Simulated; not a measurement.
# Si4Pd4Co, r2SCAN: a self-consistent calculation at fixed positions

Program: an electronic-structure code (development build), plane waves with its own PAW datasets. The cell is a crystal's, with a point defect. It was generated, and needn't be a real material.

## Input

Lengths are in Å, energies in eV and positions fractional. Keys for the starting density, mixing and convergence are left out.

```yaml
crystal:
  lattice:
    - [5.757081, 0.034322, -0.016817]
    - [0.020719, 3.464248, -0.044946]
    - [-0.018422, -0.081563, 6.256117]
  atoms:
    - { symbol: Si, position: [0.181803, 0.249766, 0.57251] }
    - { symbol: Si, position: [0.33236, 0.749428, 0.081085] }
    - { symbol: Si, position: [0.679407, 0.239268, 0.922695] }
    - { symbol: Si, position: [0.817139, 0.765096, 0.433814] }
    - { symbol: Pd, position: [0.992875, 0.246018, 0.187708] }
    - { symbol: Pd, position: [0.500208, 0.749796, 0.692785] }
    - { symbol: Pd, position: [0.507337, 0.235975, 0.306158] }
    - { symbol: Pd, position: [0.988931, 0.750144, 0.80585] }
    - { symbol: Co, position: [0.855749, 0.279944, 0.541623] }
kpoints:
  mp_grid: { grid: [3, 5, 3], shift: [0.5, 0.0, 0.0] }
magnetization:
  spin_polarized: false
scf:
  occupations: { method: fermi_dirac, width: 0.0933 }
  lower_state_search: "off"
hamiltonian:
  pseudopotentials: { kind: paw }
  xc: r2scan
basis:
  ecutwfc: 500
```

## Result

- Free energy: -35631.4404 eV per cell, -3959.0489 eV per atom (its zero depends on the PAW datasets)
- Energy extrapolated to zero smearing: -35631.4094 eV per cell
- Valence electrons: 105
- k-points at the start of the run: 23
- Spin: not polarised

Electrons near each atom are the smooth valence density's integral over a sphere (radii in Å: Si 1.40, Pd 1.40, Co 1.39). The spheres may overlap, only waves up to 11 Å⁻¹ are summed, and the values aren't ionic charges.

| Atom | Electrons |
|---|---|
| Si 1 | 4.18 |
| Si 2 | 3.37 |
| Si 3 | 3.53 |
| Si 4 | 5.30 |
| Pd 5 | 17.60 |
| Pd 6 | 17.59 |
| Pd 7 | 17.66 |
| Pd 8 | 17.65 |
| Co 9 | 18.59 |

Long-wave Fourier components of the smooth valence density, as its integral over the cell times exp(-iG·r), in electrons:

| h k l | d, Å | Re | Im |
|---|---|---|---|
| 0 0 1 | 6.255 | -15.0 | 4.31 |
| 1 0 0 | 5.757 | 9.39 | 15.0 |
| 1 0 -1 | 4.248 | 11.2 | -13.4 |
| 1 0 1 | 4.224 | 5.52 | -8.09 |
| 0 1 0 | 3.463 | -0.85 | -13.3 |
| 0 0 2 | 3.127 | -21.8 | -7.40 |
| 0 1 -1 | 3.064 | 41.0 | 13.6 |
| 0 1 1 | 2.997 | -36.3 | 9.68 |
| 1 1 0 | 2.983 | 7.76 | -9.57 |
| 1 -1 0 | 2.952 | -12.1 | 6.21 |
| 2 0 0 | 2.878 | 39.7 | 13.8 |
| 1 0 -2 | 2.755 | 5.04 | 11.5 |
| 1 0 2 | 2.741 | 9.24 | 2.89 |
| 1 1 -1 | 2.719 | -7.55 | 7.43 |

This state isn't known to be the ground state.
